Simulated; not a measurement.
# Ge2FeDy6, PBE: a self-consistent calculation at fixed positions

Program: an electronic-structure code (development build), plane waves with its own PAW datasets. The cell is a known structure type with other elements put in, then strained and with its atoms displaced. It was generated, and needn't be a real material.

## Input

Lengths are in Å, energies in eV and positions fractional. Keys for the starting density, mixing and convergence are left out.

```yaml
crystal:
  lattice:
    - [3.92263, 7.118999, -0.149834]
    - [-3.828096, 7.06442, 0.080236]
    - [-0.117353, -0.020496, 4.17751]
  atoms:
    - { symbol: Ge, position: [0.316199, 0.345672, 0.993862] }
    - { symbol: Ge, position: [0.647383, 0.677472, 0.007994] }
    - { symbol: Fe, position: [0.992911, 0.00551, 0.49378] }
    - { symbol: Dy, position: [0.588326, 0.418642, 0.497249] }
    - { symbol: Dy, position: [0.407963, 0.988662, 0.494324] }
    - { symbol: Dy, position: [0.997853, 0.597807, 0.497248] }
    - { symbol: Dy, position: [0.240824, 0.773733, 0.980063] }
    - { symbol: Dy, position: [0.7504, 0.003785, 0.987326] }
    - { symbol: Dy, position: [0.002368, 0.237923, 0.983078] }
kpoints:
  mp_grid: { grid: [3, 3, 4], shift: [0.5, 0.0, 0.5] }
magnetization:
  spin_polarized: false
scf:
  occupations: { method: fermi_dirac }
  lower_state_search: "off"
hamiltonian:
  pseudopotentials: { kind: paw }
  xc: pbe
basis:
  ecutwfc: 420
```

## Result

- Free energy: -76684.9739 eV per cell, -8520.5527 eV per atom (its zero depends on the PAW datasets)
- Energy extrapolated to zero smearing: -76682.7902 eV per cell
- Valence electrons: 164
- k-points at the start of the run: 18
- Spin: not polarised

Electrons near each atom are the smooth valence density's integral over a sphere (radii in Å: Ge 1.40, Fe 1.40, Dy 1.40). The spheres may overlap, only waves up to 11 Å⁻¹ are summed, and the values aren't ionic charges.

| Atom | Electrons |
|---|---|
| Ge 1 | 12.90 |
| Ge 2 | 12.97 |
| Fe 3 | 15.62 |
| Dy 4 | 17.88 |
| Dy 5 | 17.89 |
| Dy 6 | 17.88 |
| Dy 7 | 18.05 |
| Dy 8 | 17.97 |
| Dy 9 | 18.01 |

Long-wave Fourier components of the smooth valence density, as its integral over the cell times exp(-iG·r), in electrons:

| h k l | d, Å | Re | Im |
|---|---|---|---|
| 1 1 0 | 7.091 | 10.7 | -3.53 |
| 1 0 0 | 6.833 | 8.67 | -1.20 |
| 0 1 0 | 6.757 | 11.5 | 2.71 |
| 0 0 1 | 4.172 | 9.26 | 3.03 |
| 2 1 0 | 4.059 | 0.71 | 5.64 |
| 1 2 0 | 4.011 | 5.73 | -4.28 |
| 1 -1 0 | 3.870 | 3.65 | 2.83 |
| 1 0 -1 | 3.652 | 0.03 | -3.55 |
| 0 1 1 | 3.625 | 4.45 | -0.58 |
| 1 1 -1 | 3.610 | 1.48 | -2.42 |
| 1 1 1 | 3.581 | 0.52 | 1.16 |
| 2 2 0 | 3.546 | 10.2 | -5.04 |
| 0 1 -1 | 3.479 | 3.01 | -2.40 |
| 1 0 1 | 3.476 | 2.61 | -0.17 |

This state isn't known to be the ground state.
